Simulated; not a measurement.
# Se4BrGa2, Hartree-Fock: a self-consistent calculation at fixed positions

Program: an electronic-structure code (development build), plane waves with its own PAW datasets. The cell is a known structure type with other elements put in, at an estimated volume. It was generated, and needn't be a real material.

## Input

Lengths are in Å, energies in eV and positions fractional. Keys for the starting density, mixing and convergence are left out.

```yaml
crystal:
  lattice:
    - [0.0, 5.953811, 0.0]
    - [5.953811, 0.0, 0.0]
    - [2.976906, 2.976906, -5.643324]
  atoms:
    - { symbol: Se, position: [0.382, 0.361, 0.766] }
    - { symbol: Se, position: [0.639, 0.148, 0.234] }
    - { symbol: Se, position: [0.852, 0.873, 0.766] }
    - { symbol: Se, position: [0.127, 0.618, 0.234] }
    - { symbol: Br, position: [0.25, 0.75, 0.5] }
    - { symbol: Ga, position: [0.75, 0.25, 0.5] }
    - { symbol: Ga, position: [0.0, 0.0, 0.0] }
kpoints:
  mp_grid: { grid: [2, 2, 2], shift: [0, 0, 0] }
magnetization:
  spin_polarized: false
scf:
  occupations: { method: fermi_dirac }
hamiltonian:
  pseudopotentials: { kind: paw }
  xc: hf
basis:
  ecutwfc: 420
```

## Result

The hybrid ran on the mesh above. Its free energy and density were then corrected to a 4×4×3 mesh, by adding the change that a PBE run showed between the two meshes.

- Free energy: -31948.6789 eV per cell, -4564.0970 eV per atom (its zero depends on the PAW datasets)
- Valence electrons: 97
- k-points at the start of the run: 4
- Spin: not polarised

Electrons near each atom are the smooth valence density's integral over a sphere (radii in Å: Se 1.40, Br 1.40, Ga 1.40). The spheres may overlap, only waves up to 11 Å⁻¹ are summed, and the values aren't ionic charges.

| Atom | Electrons |
|---|---|
| Se 1 | 14.93 |
| Se 2 | 14.94 |
| Se 3 | 14.94 |
| Se 4 | 14.93 |
| Br 5 | 6.13 |
| Ga 6 | 11.84 |
| Ga 7 | 11.82 |

Long-wave Fourier components of the smooth valence density, as its integral over the cell times exp(-iG·r), in electrons:

| h k l | d, Å | Re | Im |
|---|---|---|---|
| 0 0 1 | 5.643 | 0.35 | 0.00 |
| 0 1 0 | 5.266 | 9.86 | -8.46 |
| 0 1 1 | 5.266 | 9.86 | 8.46 |
| 1 0 0 | 5.266 | 9.86 | 8.47 |
| 1 0 1 | 5.266 | 9.86 | -8.46 |
| 1 1 1 | 4.210 | -4.50 | 0.00 |
| 1 -1 0 | 4.210 | -4.50 | 0.00 |
| 1 1 0 | 3.374 | 22.4 | 46.1 |
| 1 -1 1 | 3.374 | 22.4 | 46.1 |
| 1 -1 -1 | 3.374 | 22.4 | -46.1 |
| 1 1 2 | 3.374 | 22.4 | -46.1 |
| 0 1 2 | 3.180 | 9.81 | -3.68 |
| 0 1 -1 | 3.180 | 9.81 | 3.68 |
| 1 0 2 | 3.180 | 9.81 | 3.68 |

This state isn't known to be the ground state.
